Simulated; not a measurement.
# Co5Gd, PBE: a self-consistent calculation at fixed positions

Program: an electronic-structure code (development build), plane waves with its own PAW datasets. The cell is disordered. It was generated, and needn't be a real material.

## Input

Lengths are in Å, energies in eV and positions fractional. Keys for the starting density, mixing and convergence are left out.

```yaml
crystal:
  lattice:
    - [4.479257, -0.036255, -0.957338]
    - [0.404094, 4.578526, 0.613522]
    - [1.021247, -0.954967, 4.002465]
  atoms:
    - { symbol: Co, position: [0.351285, 0.793583, 0.435222] }
    - { symbol: Co, position: [0.171588, 0.843677, 0.950251] }
    - { symbol: Co, position: [0.864159, 0.925846, 0.543984] }
    - { symbol: Co, position: [0.995706, 0.336511, 0.218262] }
    - { symbol: Co, position: [0.677667, 0.897595, 0.050132] }
    - { symbol: Gd, position: [0.417865, 0.31728, 0.74163] }
kpoints:
  mp_grid: { grid: [4, 4, 4], shift: [0.5, 0.0, 0.0] }
magnetization:
  spin_polarized: false
scf:
  occupations: { method: fermi_dirac }
  lower_state_search: "off"
hamiltonian:
  pseudopotentials: { kind: paw }
  xc: pbe
basis:
  ecutwfc: 420
```

## Result

- Free energy: -34953.2836 eV per cell, -5825.5473 eV per atom (its zero depends on the PAW datasets)
- Energy extrapolated to zero smearing: -34952.7485 eV per cell
- Valence electrons: 103
- k-points at the start of the run: 32
- Spin: not polarised

Electrons near each atom are the smooth valence density's integral over a sphere (radii in Å: Co 1.39, Gd 1.40). The spheres may overlap, only waves up to 11 Å⁻¹ are summed, and the values aren't ionic charges.

| Atom | Electrons |
|---|---|
| Co 1 | 17.00 |
| Co 2 | 17.07 |
| Co 3 | 16.90 |
| Co 4 | 16.34 |
| Co 5 | 16.97 |
| Gd 6 | 16.08 |

Long-wave Fourier components of the smooth valence density, as its integral over the cell times exp(-iG·r), in electrons:

| h k l | d, Å | Re | Im |
|---|---|---|---|
| 0 1 0 | 4.617 | 24.0 | 16.7 |
| 1 0 0 | 4.571 | 4.14 | -6.96 |
| 0 0 1 | 4.223 | 2.49 | -2.64 |
| 1 1 0 | 3.338 | 5.18 | 7.00 |
| 0 1 -1 | 3.246 | -0.40 | -3.93 |
| 1 0 1 | 3.172 | 8.48 | -12.5 |
| 1 -1 0 | 3.165 | -1.91 | 15.2 |
| 1 0 -1 | 3.036 | -3.58 | 13.5 |
| 0 1 1 | 3.001 | 2.58 | 1.75 |
| 1 1 -1 | 2.651 | 14.7 | -10.5 |
| 1 -1 1 | 2.642 | 17.2 | 13.8 |
| 1 1 1 | 2.588 | -32.8 | 8.54 |
| 1 -1 -1 | 2.436 | -25.9 | -21.8 |
| 0 2 0 | 2.308 | -14.1 | 49.6 |

This state isn't known to be the ground state.
